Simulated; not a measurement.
# La2GeMgO6, a composed functional: a self-consistent calculation at fixed positions

Program: an electronic-structure code (development build), plane waves with its own PAW datasets. The cell is a known structure type with other elements put in, at an estimated volume, with no exact symmetry. It was generated, and needn't be a real material.

## Input

Lengths are in Å, energies in eV and positions fractional. Keys for the starting density, mixing and convergence are left out.

```yaml
crystal:
  lattice:
    - [2.84464165, 1.61500595, 4.50909162]
    - [-2.59582736, 1.60681243, 4.35767757]
    - [0.11731168, -3.19619645, 4.42420789]
  atoms:
    - { symbol: La, position: [0.774823, 0.756697, 0.711827] }
    - { symbol: Ge, position: [0.469281, 0.522144, 0.480657] }
    - { symbol: Mg, position: [0.963722, 0.007899, 0.997992] }
    - { symbol: O, position: [0.7199, 0.233889, 0.793732] }
    - { symbol: O, position: [0.712222, 0.714445, 0.344114] }
    - { symbol: O, position: [0.30314, 0.775202, 0.638468] }
    - { symbol: O, position: [0.150698, 0.346731, 0.787772] }
    - { symbol: O, position: [0.780663, 0.164399, 0.318427] }
    - { symbol: O, position: [0.329822, 0.73474, 0.181008] }
    - { symbol: La, position: [0.253473, 0.251464, 0.221634] }
kpoints:
  mp_grid: { grid: [4, 4, 4], shift: [0.5, 0.0, 0.0] }
magnetization:
  spin_polarized: false
scf:
  occupations: { method: fermi_dirac }
  lower_state_search: "off"
hamiltonian:
  pseudopotentials: { kind: paw }
  xc: { exchange: { rpbe: 0.32, b88: 0.68 }, correlation: vwn5 }
basis:
  ecutwfc: 420
```

## Result

- Free energy: -22417.0901 eV per cell, -2241.7090 eV per atom (its zero depends on the PAW datasets)
- Energy extrapolated to zero smearing: -22417.0901 eV per cell
- Valence electrons: 82
- k-points at the start of the run: 32
- Spin: not polarised

Electrons near each atom are the smooth valence density's integral over a sphere (radii in Å: La 1.40, Ge 1.40, Mg 1.40, O 0.95). The spheres may overlap, only waves up to 11 Å⁻¹ are summed, and the values aren't ionic charges.

| Atom | Electrons |
|---|---|
| La 1 | 8.48 |
| Ge 2 | 15.54 |
| Mg 3 | 10.29 |
| O 4 | 5.81 |
| O 5 | 5.89 |
| O 6 | 6.04 |
| O 7 | 5.83 |
| O 8 | 5.83 |
| O 9 | 5.83 |
| La 10 | 8.21 |

Long-wave Fourier components of the smooth valence density, as its integral over the cell times exp(-iG·r), in electrons:

| h k l | d, Å | Re | Im |
|---|---|---|---|
| 1 0 0 | 4.534 | -4.66 | 1.46 |
| 0 0 1 | 4.514 | -7.15 | -0.94 |
| 1 1 1 | 4.425 | -5.73 | -0.45 |
| 0 1 0 | 4.388 | -3.32 | 2.70 |
| 1 0 1 | 3.936 | 14.6 | 3.63 |
| 1 1 0 | 3.900 | 16.4 | -0.33 |
| 0 1 1 | 3.767 | 15.5 | -9.76 |
| 2 1 1 | 2.784 | 13.9 | 3.38 |
| 1 0 -1 | 2.764 | 16.7 | -5.22 |
| 0 1 -1 | 2.757 | 12.6 | -5.94 |
| 1 1 2 | 2.726 | 14.6 | -0.78 |
| 1 -1 0 | 2.717 | 12.3 | 14.2 |
| 1 2 1 | 2.659 | 15.4 | 3.39 |
| 2 1 0 | 2.378 | -10.9 | 2.90 |

This state isn't known to be the ground state.
